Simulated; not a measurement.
# SiCs2O6, PBE: a self-consistent calculation at fixed positions

Program: an electronic-structure code (development build), plane waves with its own PAW datasets. The cell is a known structure type with other elements put in, at an estimated volume. It was generated, and needn't be a real material.

## Input

Lengths are in Å, energies in eV and positions fractional. Keys for the starting density, mixing and convergence are left out.

```yaml
crystal:
  lattice:
    - [0.0, 4.243231, 4.243231]
    - [4.243231, 0.0, 4.243231]
    - [4.243231, 4.243231, 0.0]
  atoms:
    - { symbol: Si, position: [0.0, 0.0, 0.0] }
    - { symbol: Cs, position: [0.25, 0.25, 0.25] }
    - { symbol: Cs, position: [0.75, 0.75, 0.75] }
    - { symbol: O, position: [0.79, 0.21, 0.21] }
    - { symbol: O, position: [0.21, 0.79, 0.21] }
    - { symbol: O, position: [0.21, 0.79, 0.79] }
    - { symbol: O, position: [0.79, 0.21, 0.79] }
    - { symbol: O, position: [0.21, 0.21, 0.79] }
    - { symbol: O, position: [0.79, 0.79, 0.21] }
kpoints:
  mp_grid: { grid: [4, 4, 4], shift: [0.0, 0.0, 0.0] }
magnetization:
  spin_polarized: false
scf:
  occupations: { method: fermi_dirac, width: 0.0168 }
  lower_state_search: "off"
hamiltonian:
  pseudopotentials: { kind: paw }
  xc: pbe
basis:
  ecutwfc: 420
```

## Result

- Free energy: -15372.9358 eV per cell, -1708.1040 eV per atom (its zero depends on the PAW datasets)
- Energy extrapolated to zero smearing: -15372.9319 eV per cell
- Valence electrons: 58
- k-points at the start of the run: 8
- Spin: not polarised

Electrons near each atom are the smooth valence density's integral over a sphere (radii in Å: Si 1.40, Cs 1.40, O 0.95). The spheres may overlap, only waves up to 11 Å⁻¹ are summed, and the values aren't ionic charges.

| Atom | Electrons |
|---|---|
| Si 1 | 6.53 |
| Cs 2 | 6.72 |
| Cs 3 | 6.72 |
| O 4 | 5.45 |
| O 5 | 5.45 |
| O 6 | 5.45 |
| O 7 | 5.45 |
| O 8 | 5.45 |
| O 9 | 5.45 |

Long-wave Fourier components of the smooth valence density, as its integral over the cell times exp(-iG·r), in electrons:

| h k l | d, Å | Re | Im |
|---|---|---|---|
| 0 0 1 | 4.900 | 10.2 | 0.00 |
| 0 1 0 | 4.900 | 10.2 | 0.00 |
| 1 0 0 | 4.900 | 10.2 | 0.00 |
| 1 1 1 | 4.900 | 10.2 | 0.00 |
| 0 1 1 | 4.243 | 3.55 | 0.00 |
| 1 0 1 | 4.243 | 3.55 | 0.00 |
| 1 1 0 | 4.243 | 3.55 | 0.00 |
| 1 2 1 | 3.000 | 0.44 | 0.00 |
| 2 1 1 | 3.000 | 0.44 | 0.00 |
| 0 1 -1 | 3.000 | 0.44 | 0.00 |
| 1 0 -1 | 3.000 | 0.44 | 0.00 |
| 1 1 2 | 3.000 | 0.44 | 0.00 |
| 1 -1 0 | 3.000 | 0.44 | 0.00 |
| 0 1 2 | 2.559 | -0.85 | 0.00 |

This state isn't known to be the ground state.
